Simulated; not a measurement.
# H4S4Li4, r2SCAN: a self-consistent calculation at fixed positions

Program: an electronic-structure code (development build), plane waves with its own PAW datasets. The cell matches entry 1532755 of the Crystallography Open Database, at 0.984 times its volume per atom.

## Input

Lengths are in Å, energies in eV and positions fractional. Keys for the starting density, mixing and convergence are left out.

```yaml
crystal:
  lattice:
    - [6.11537, 0.0, 0.0]
    - [0.0, 3.916244, 0.0]
    - [0.0, 0.0, 7.79051]
  atoms:
    - { symbol: H, position: [0.0, 0.98587, 0.43394] }
    - { symbol: H, position: [0.0, 0.01413, 0.93394] }
    - { symbol: H, position: [0.5, 0.12447, 0.99964] }
    - { symbol: H, position: [0.5, 0.87553, 0.49964] }
    - { symbol: S, position: [0.5, 0.46666, 0.99982] }
    - { symbol: S, position: [0.5, 0.53334, 0.49982] }
    - { symbol: S, position: [0.0, 0.99758, 0.26209] }
    - { symbol: S, position: [0.0, 0.00242, 0.76209] }
    - { symbol: Li, position: [0.25018, 0.5005, 0.74856] }
    - { symbol: Li, position: [0.74982, 0.4995, 0.24856] }
    - { symbol: Li, position: [0.74982, 0.5005, 0.74856] }
    - { symbol: Li, position: [0.25018, 0.4995, 0.24856] }
kpoints:
  mp_grid: { grid: [3, 5, 3], shift: [0.0, 0.5, 0.0] }
magnetization:
  spin_polarized: false
scf:
  occupations: { method: cold, width: 0.065 }
  lower_state_search: "off"
hamiltonian:
  pseudopotentials: { kind: paw }
  xc: r2scan
basis:
  ecutwfc: 500
```

## Result

- Free energy: -4518.0194 eV per cell, -376.5016 eV per atom (its zero depends on the PAW datasets)
- Energy extrapolated to zero smearing: -4518.0194 eV per cell
- Valence electrons: 40
- k-points at the start of the run: 12
- Spin: not polarised

Electrons near each atom are the smooth valence density's integral over a sphere (radii in Å: H 0.66, S 1.32, Li 1.40). The spheres may overlap, only waves up to 11 Å⁻¹ are summed, and the values aren't ionic charges.

| Atom | Electrons |
|---|---|
| H 1 | 0.76 |
| H 2 | 0.76 |
| H 3 | 0.76 |
| H 4 | 0.76 |
| S 5 | 5.56 |
| S 6 | 5.56 |
| S 7 | 5.56 |
| S 8 | 5.56 |
| Li 9 | 2.78 |
| Li 10 | 2.78 |
| Li 11 | 2.78 |
| Li 12 | 2.78 |

Long-wave Fourier components of the smooth valence density, as its integral over the cell times exp(-iG·r), in electrons:

| h k l | d, Å | Re | Im |
|---|---|---|---|
| 0 1 0 | 3.916 | -6.06 | 0.00 |
| 0 0 2 | 3.895 | -6.18 | 2.16 |
| 0 1 1 | 3.499 | 0.14 | -2.55 |
| 0 1 -1 | 3.499 | -0.14 | -2.55 |
| 1 1 0 | 3.298 | 12.7 | 0.00 |
| 1 -1 0 | 3.298 | 12.7 | 0.00 |
| 1 0 2 | 3.285 | -12.7 | 1.97 |
| 1 0 -2 | 3.285 | -12.7 | -1.97 |
| 2 0 0 | 3.058 | 5.61 | 0.00 |
| 1 1 1 | 3.037 | 0.13 | 2.01 |
| 1 1 -1 | 3.037 | -0.13 | 2.01 |
| 1 -1 1 | 3.037 | -0.13 | -2.01 |
| 1 -1 -1 | 3.037 | 0.13 | -2.01 |
| 0 1 2 | 2.762 | -0.49 | 1.75 |

This state isn't known to be the ground state.
